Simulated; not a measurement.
# Na2O10Ge2Ta2, PBE: a self-consistent calculation at fixed positions

Program: an electronic-structure code (development build), plane waves with its own PAW datasets. The cell is strained, with displaced atoms. It was generated, and needn't be a real material.

## Input

Lengths are in Å, energies in eV and positions fractional. Keys for the starting density, mixing and convergence are left out.

```yaml
crystal:
  lattice:
    - [3.539384, 4.5515, -0.033]
    - [3.473171, -4.500682, 0.028267]
    - [3.189206, 0.069355, -6.96095]
  atoms:
    - { symbol: Na, position: [0.312216, 0.680362, 0.242701] }
    - { symbol: Na, position: [0.672494, 0.318434, 0.77178] }
    - { symbol: O, position: [0.031176, 0.909788, 0.257004] }
    - { symbol: O, position: [0.93354, 0.088589, 0.768131] }
    - { symbol: Ge, position: [0.323924, 0.692804, 0.722882] }
    - { symbol: Ge, position: [0.710563, 0.334184, 0.256292] }
    - { symbol: O, position: [0.643794, 0.739363, 0.592834] }
    - { symbol: O, position: [0.268756, 0.380621, 0.892322] }
    - { symbol: O, position: [0.353404, 0.27941, 0.401612] }
    - { symbol: O, position: [0.759126, 0.658939, 0.105192] }
    - { symbol: Ta, position: [0.997744, 0.99684, 0.995174] }
    - { symbol: Ta, position: [0.010129, 0.980697, 0.504967] }
    - { symbol: O, position: [0.301098, 0.910985, 0.873493] }
    - { symbol: O, position: [0.117265, 0.6764, 0.61443] }
    - { symbol: O, position: [0.703592, 0.126964, 0.111306] }
    - { symbol: O, position: [0.896022, 0.288477, 0.392204] }
kpoints:
  mp_grid: { grid: [4, 4, 3], shift: [0.0, 0.0, 0.5] }
magnetization:
  spin_polarized: false
scf:
  occupations: { method: fermi_dirac }
  lower_state_search: "off"
hamiltonian:
  pseudopotentials: { kind: paw }
  xc: pbe
basis:
  ecutwfc: 420
```

## Result

- Free energy: -37111.0832 eV per cell, -2319.4427 eV per atom (its zero depends on the PAW datasets)
- Energy extrapolated to zero smearing: -37111.0832 eV per cell
- Valence electrons: 132
- k-points at the start of the run: 26
- Spin: not polarised

Electrons near each atom are the smooth valence density's integral over a sphere (radii in Å: Na 1.40, O 0.95, Ge 1.40, Ta 1.40). The spheres may overlap, only waves up to 11 Å⁻¹ are summed, and the values aren't ionic charges.

| Atom | Electrons |
|---|---|
| Na 1 | 8.28 |
| Na 2 | 8.34 |
| O 3 | 5.74 |
| O 4 | 5.78 |
| Ge 5 | 14.92 |
| Ge 6 | 14.32 |
| O 7 | 5.76 |
| O 8 | 5.71 |
| O 9 | 5.65 |
| O 10 | 5.80 |
| Ta 11 | 11.92 |
| Ta 12 | 11.28 |
| O 13 | 5.72 |
| O 14 | 5.88 |
| O 15 | 5.73 |
| O 16 | 5.79 |

Long-wave Fourier components of the smooth valence density, as its integral over the cell times exp(-iG·r), in electrons:

| h k l | d, Å | Re | Im |
|---|---|---|---|
| 0 0 1 | 6.958 | -1.43 | 0.91 |
| 1 0 0 | 5.230 | 13.1 | 0.88 |
| 0 1 0 | 5.192 | 8.39 | 1.61 |
| 1 0 1 | 5.131 | 15.0 | -0.08 |
| 0 1 1 | 5.040 | -7.59 | -1.28 |
| 1 -1 0 | 4.525 | -0.99 | 0.47 |
| 1 -1 1 | 3.817 | -11.0 | -1.69 |
| 1 -1 -1 | 3.771 | 11.9 | -1.10 |
| 0 1 -1 | 3.624 | 16.3 | -4.94 |
| 1 0 -1 | 3.617 | -18.3 | 6.38 |
| 1 0 2 | 3.520 | 30.6 | 0.77 |
| 1 1 1 | 3.502 | 0.63 | 1.45 |
| 0 0 2 | 3.479 | -20.3 | 0.49 |
| 0 1 2 | 3.472 | 44.4 | 1.98 |

This state isn't known to be the ground state.
